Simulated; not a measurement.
# W2Fe2O8, r2SCAN: a self-consistent calculation at fixed positions

Program: an electronic-structure code (development build), plane waves with its own PAW datasets. The cell matches entry 1568792 of the Crystallography Open Database, at 0.984 times its volume per atom.

## Input

Lengths are in Å, energies in eV and positions fractional. Keys for the starting density, mixing and convergence are left out.

```yaml
crystal:
  lattice:
    - [4.90658084, 0.0, 0.0]
    - [0.0, 5.69370338, 0.0]
    - [-0.00737014, 0.0, 4.92702028]
  atoms:
    - { symbol: W, position: [0.0, 0.17719, 0.25] }
    - { symbol: W, position: [0.0, 0.82281, 0.75] }
    - { symbol: Fe, position: [0.5, 0.32171, 0.75] }
    - { symbol: Fe, position: [0.5, 0.67829, 0.25] }
    - { symbol: O, position: [0.1518, 0.1974, 0.8882] }
    - { symbol: O, position: [0.8482, 0.1974, 0.6118] }
    - { symbol: O, position: [0.8482, 0.8026, 0.1118] }
    - { symbol: O, position: [0.1518, 0.8026, 0.3882] }
    - { symbol: O, position: [0.22834, 0.28754, 0.29937] }
    - { symbol: O, position: [0.77166, 0.28754, 0.20063] }
    - { symbol: O, position: [0.77166, 0.71246, 0.70063] }
    - { symbol: O, position: [0.22834, 0.71246, 0.79937] }
kpoints:
  mp_grid: { grid: [4, 3, 4], shift: [0.0, 0.0, 0.5] }
magnetization:
  spin_polarized: false
scf:
  occupations: { method: fermi_dirac }
  lower_state_search: "off"
hamiltonian:
  pseudopotentials: { kind: paw }
  xc: r2scan
basis:
  ecutwfc: 500
```

## Result

- Free energy: -34259.2963 eV per cell, -2854.9414 eV per atom (its zero depends on the PAW datasets)
- Energy extrapolated to zero smearing: -34259.1740 eV per cell
- Valence electrons: 108
- k-points at the start of the run: 16
- Spin: not polarised

Electrons near each atom are the smooth valence density's integral over a sphere (radii in Å: W 1.40, Fe 1.40, O 0.95). The spheres may overlap, only waves up to 11 Å⁻¹ are summed, and the values aren't ionic charges.

| Atom | Electrons |
|---|---|
| W 1 | 18.39 |
| W 2 | 18.39 |
| Fe 3 | 15.32 |
| Fe 4 | 15.32 |
| O 5 | 5.78 |
| O 6 | 5.78 |
| O 7 | 5.78 |
| O 8 | 5.78 |
| O 9 | 6.97 |
| O 10 | 6.97 |
| O 11 | 6.97 |
| O 12 | 6.97 |

Long-wave Fourier components of the smooth valence density, as the integral over the cell of the density times exp(-iG·r), in electrons:

| h k l | d, Å | Re | Im |
|---|---|---|---|
| 0 1 0 | 5.694 | -0.30 | 0.00 |
| 1 0 0 | 4.907 | 8.96 | 0.00 |
| 0 1 1 | 3.726 | 0.61 | 0.00 |
| 0 1 -1 | 3.726 | -0.61 | 0.00 |
| 1 1 0 | 3.717 | 21.9 | 0.00 |
| 1 -1 0 | 3.717 | 21.9 | 0.00 |
| 1 1 -1 | 2.969 | 23.8 | 0.00 |
| 1 -1 -1 | 2.969 | -23.8 | 0.00 |
| 1 1 1 | 2.966 | -34.6 | 0.00 |
| 1 -1 1 | 2.966 | 34.6 | 0.00 |
| 0 2 0 | 2.847 | -51.3 | 0.00 |
| 0 2 1 | 2.465 | -12.0 | 0.00 |
| 0 2 -1 | 2.465 | 12.0 | 0.00 |
| 0 0 2 | 2.463 | -42.1 | 0.00 |

This state isn't known to be the ground state. Spin polarisation was switched off, and a magnetic state may lie much lower.
